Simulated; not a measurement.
# Te4La4, r2SCAN: a self-consistent calculation at fixed positions

Program: an electronic-structure code (development build), plane waves with its own PAW datasets. The cell is a crystal's, with a point defect. It was generated, and needn't be a real material.

## Input

Lengths are in Å, energies in eV and positions fractional. Keys for the starting density, mixing and convergence are left out.

```yaml
crystal:
  lattice:
    - [-3.278928, -0.019644, 3.243019]
    - [3.328223, -6.446694, 3.331603]
    - [3.438967, 6.518149, 3.363769]
  atoms:
    - { symbol: Te, position: [0.962218, 0.240173, 0.762122] }
    - { symbol: La, position: [0.999101, 0.748279, 0.250181] }
    - { symbol: Te, position: [0.497331, 0.255529, 0.244444] }
    - { symbol: Te, position: [0.50834, 0.763796, 0.757472] }
    - { symbol: La, position: [0.995763, 0.003628, 0.994858] }
    - { symbol: La, position: [0.008246, 0.517071, 0.505538] }
    - { symbol: La, position: [0.497422, 0.989137, 0.489829] }
    - { symbol: Te, position: [0.528761, 0.491741, 0.009255] }
kpoints:
  mp_grid: { grid: [4, 3, 3], shift: [0.5, 0.0, 0.5] }
magnetization:
  spin_polarized: false
scf:
  occupations: { method: fermi_dirac, width: 0.0137 }
  lower_state_search: "off"
hamiltonian:
  pseudopotentials: { kind: paw }
  xc: r2scan
basis:
  ecutwfc: 500
```

## Result

- Free energy: -53044.8769 eV per cell, -6630.6096 eV per atom (its zero depends on the PAW datasets)
- Energy extrapolated to zero smearing: -53044.8732 eV per cell
- Valence electrons: 108
- k-points at the start of the run: 18
- Spin: not polarised

Electrons near each atom are the smooth valence density's integral over a sphere (radii in Å: Te 1.40, La 1.40). The spheres may overlap, only waves up to 11 Å⁻¹ are summed, and the values aren't ionic charges.

| Atom | Electrons |
|---|---|
| Te 1 | 14.18 |
| La 2 | 8.40 |
| Te 3 | 14.18 |
| Te 4 | 14.22 |
| La 5 | 8.20 |
| La 6 | 8.17 |
| La 7 | 8.25 |
| Te 8 | 14.08 |

Long-wave Fourier components of the smooth valence density, as its integral over the cell times exp(-iG·r), in electrons:

| h k l | d, Å | Re | Im |
|---|---|---|---|
| 0 0 1 | 7.729 | 7.71 | 4.54 |
| 0 1 0 | 7.617 | -3.83 | -4.73 |
| 0 1 -1 | 6.482 | -0.15 | -6.32 |
| 0 1 1 | 4.759 | -11.4 | -0.21 |
| 1 0 0 | 4.611 | -11.6 | 5.38 |
| 1 0 -1 | 3.984 | -2.27 | -3.95 |
| 0 1 -2 | 3.957 | -6.75 | 2.97 |
| 1 -1 0 | 3.951 | 3.61 | 3.24 |
| 1 1 0 | 3.938 | 7.64 | -6.16 |
| 1 0 1 | 3.936 | -8.99 | 9.61 |
| 0 2 -1 | 3.912 | 3.95 | 7.48 |
| 0 0 2 | 3.864 | -11.5 | 1.35 |
| 0 2 0 | 3.808 | -11.5 | 1.51 |
| 1 1 -1 | 3.772 | -10.8 | -4.15 |

This state isn't known to be the ground state.
